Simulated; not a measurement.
# K2MnSe2O6, PBE: a self-consistent calculation at fixed positions

Program: an electronic-structure code (development build), plane waves with its own PAW datasets. The cell matches entry 2001032 of the Crystallography Open Database, at 1.018 times its volume per atom.

## Input

Lengths are in Å, energies in eV and positions fractional. Keys for the starting density, mixing and convergence are left out.

```yaml
crystal:
  lattice:
    - [2.824232, 4.89171, 0.0]
    - [-2.824232, 4.89171, 0.0]
    - [0.0, -3.26114, 6.259413]
  atoms:
    - { symbol: K, position: [0.19504, 0.19504, 0.58512] }
    - { symbol: K, position: [0.80496, 0.80496, 0.41488] }
    - { symbol: Mn, position: [0.0, 0.0, 0.0] }
    - { symbol: Se, position: [0.62803, 0.62803, 0.88409] }
    - { symbol: Se, position: [0.37197, 0.37197, 0.11591] }
    - { symbol: O, position: [0.74849, 0.27419, 0.77117] }
    - { symbol: O, position: [0.74849, 0.74849, 0.77117] }
    - { symbol: O, position: [0.27419, 0.74849, 0.77117] }
    - { symbol: O, position: [0.25151, 0.72581, 0.22883] }
    - { symbol: O, position: [0.72581, 0.25151, 0.22883] }
    - { symbol: O, position: [0.25151, 0.25151, 0.22883] }
kpoints:
  mp_grid: { grid: [4, 4, 3], shift: [0.5, 0.5, 0.0] }
magnetization:
  spin_polarized: false
scf:
  occupations: { method: fermi_dirac }
  lower_state_search: "off"
hamiltonian:
  pseudopotentials: { kind: paw }
  xc: pbe
basis:
  ecutwfc: 420
```

## Result

- Free energy: -21314.0768 eV per cell, -1937.6433 eV per atom (its zero depends on the PAW datasets)
- Energy extrapolated to zero smearing: -21313.9514 eV per cell
- Valence electrons: 101
- k-points at the start of the run: 16
- Spin: not polarised

Electrons near each atom are the smooth valence density's integral over a sphere (radii in Å: K 1.40, Mn 1.40, Se 1.40, O 0.95). The spheres may overlap, only waves up to 11 Å⁻¹ are summed, and the values aren't ionic charges.

| Atom | Electrons |
|---|---|
| K 1 | 7.85 |
| K 2 | 7.85 |
| Mn 3 | 14.09 |
| Se 4 | 16.86 |
| Se 5 | 16.86 |
| O 6 | 5.73 |
| O 7 | 5.73 |
| O 8 | 5.73 |
| O 9 | 5.73 |
| O 10 | 5.73 |
| O 11 | 5.73 |

Long-wave Fourier components of the smooth valence density, as its integral over the cell times exp(-iG·r), in electrons:

| h k l | d, Å | Re | Im |
|---|---|---|---|
| 0 0 1 | 6.259 | 26.2 | 0.00 |
| 0 1 0 | 4.734 | -2.82 | 0.00 |
| 1 0 0 | 4.734 | -2.82 | 0.00 |
| 1 1 -1 | 4.734 | -2.82 | 0.00 |
| 0 1 -1 | 4.338 | 11.5 | 0.00 |
| 1 0 -1 | 4.338 | 11.5 | 0.00 |
| 1 1 0 | 4.338 | 11.5 | 0.00 |
| 0 1 1 | 3.387 | -19.2 | 0.00 |
| 1 0 1 | 3.387 | -19.2 | 0.00 |
| 1 1 -2 | 3.387 | -19.2 | 0.00 |
| 0 0 2 | 3.130 | -8.25 | 0.00 |
| 0 1 -2 | 2.979 | 37.2 | 0.00 |
| 1 0 -2 | 2.979 | 37.2 | 0.00 |
| 1 1 1 | 2.979 | 37.2 | 0.00 |

This state isn't known to be the ground state.
